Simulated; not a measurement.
# NiAgO2, PBE0: a self-consistent calculation at fixed positions

Program: an electronic-structure code (development build), plane waves with its own PAW datasets. The cell is strained, with displaced atoms. It was generated, and needn't be a real material.

## Input

Lengths are in Å, energies in eV and positions fractional. Keys for the starting density, mixing and convergence are left out.

```yaml
crystal:
  lattice:
    - [2.998377, 0.06187, 0.006456]
    - [-1.445608, 2.695726, 0.03542]
    - [-0.022269, -1.724792, 6.143727]
  atoms:
    - { symbol: Ni, position: [0.519802, 0.063416, 0.497936], spin: 2.0 }
    - { symbol: Ag, position: [0.969052, 0.992965, 0.998349] }
    - { symbol: O, position: [0.047376, 0.15339, 0.323067] }
    - { symbol: O, position: [0.832896, 0.713722, 0.637863] }
kpoints:
  mp_grid: { grid: [7, 7, 3], shift: [0, 0, 0] }
magnetization:
  spin_polarized: true
scf:
  occupations: { method: fermi_dirac }
hamiltonian:
  pseudopotentials: { kind: paw }
  xc: pbe0
basis:
  ecutwfc: 420
```

## Result

- Free energy: -14562.3560 eV per cell, -3640.5890 eV per atom (its zero depends on the PAW datasets)
- Energy extrapolated to zero smearing: -14562.3557 eV per cell
- Valence electrons: 49
- k-points at the start of the run: 74
- Spin: collinear
- Total spin moment of the cell: about 1.0 μB

Electrons near each atom are the smooth valence density's integral over a sphere (radii in Å: Ni 1.38, Ag 1.40, O 0.95). The spheres may overlap, only waves up to 11 Å⁻¹ are summed, and the values aren't ionic charges. The spin moments are the program's own, from other spheres that don't overlap.

| Atom | Electrons | Spin moment, μB |
|---|---|---|
| Ni 1 | 18.23 | 1.10 |
| Ag 2 | 18.09 | -0.03 |
| O 3 | 5.66 | -0.13 |
| O 4 | 5.69 | -0.05 |

Long-wave Fourier components of the smooth valence density, as its integral over the cell times exp(-iG·r), in electrons:

| h k l | d, Å | Re | Im |
|---|---|---|---|
| 0 0 1 | 6.168 | -5.67 | -0.81 |
| 0 0 2 | 3.084 | 22.9 | -0.25 |
| 0 1 -1 | 2.684 | 5.61 | 7.15 |
| 1 0 0 | 2.650 | 4.67 | 6.13 |
| 0 1 0 | 2.634 | 24.3 | -3.68 |
| 1 -1 0 | 2.561 | 5.08 | -1.94 |
| 1 0 -1 | 2.555 | 23.8 | 0.54 |
| 1 -1 1 | 2.480 | 23.2 | 5.23 |
| 1 0 1 | 2.331 | 15.5 | -2.55 |
| 0 1 -2 | 2.318 | 13.8 | -5.80 |
| 1 -1 -1 | 2.265 | 14.2 | 5.44 |
| 0 1 1 | 2.225 | -6.23 | 1.54 |
| 1 0 -2 | 2.148 | -7.56 | 2.49 |
| 1 -1 2 | 2.107 | -7.13 | -2.84 |

This state isn't known to be the ground state.
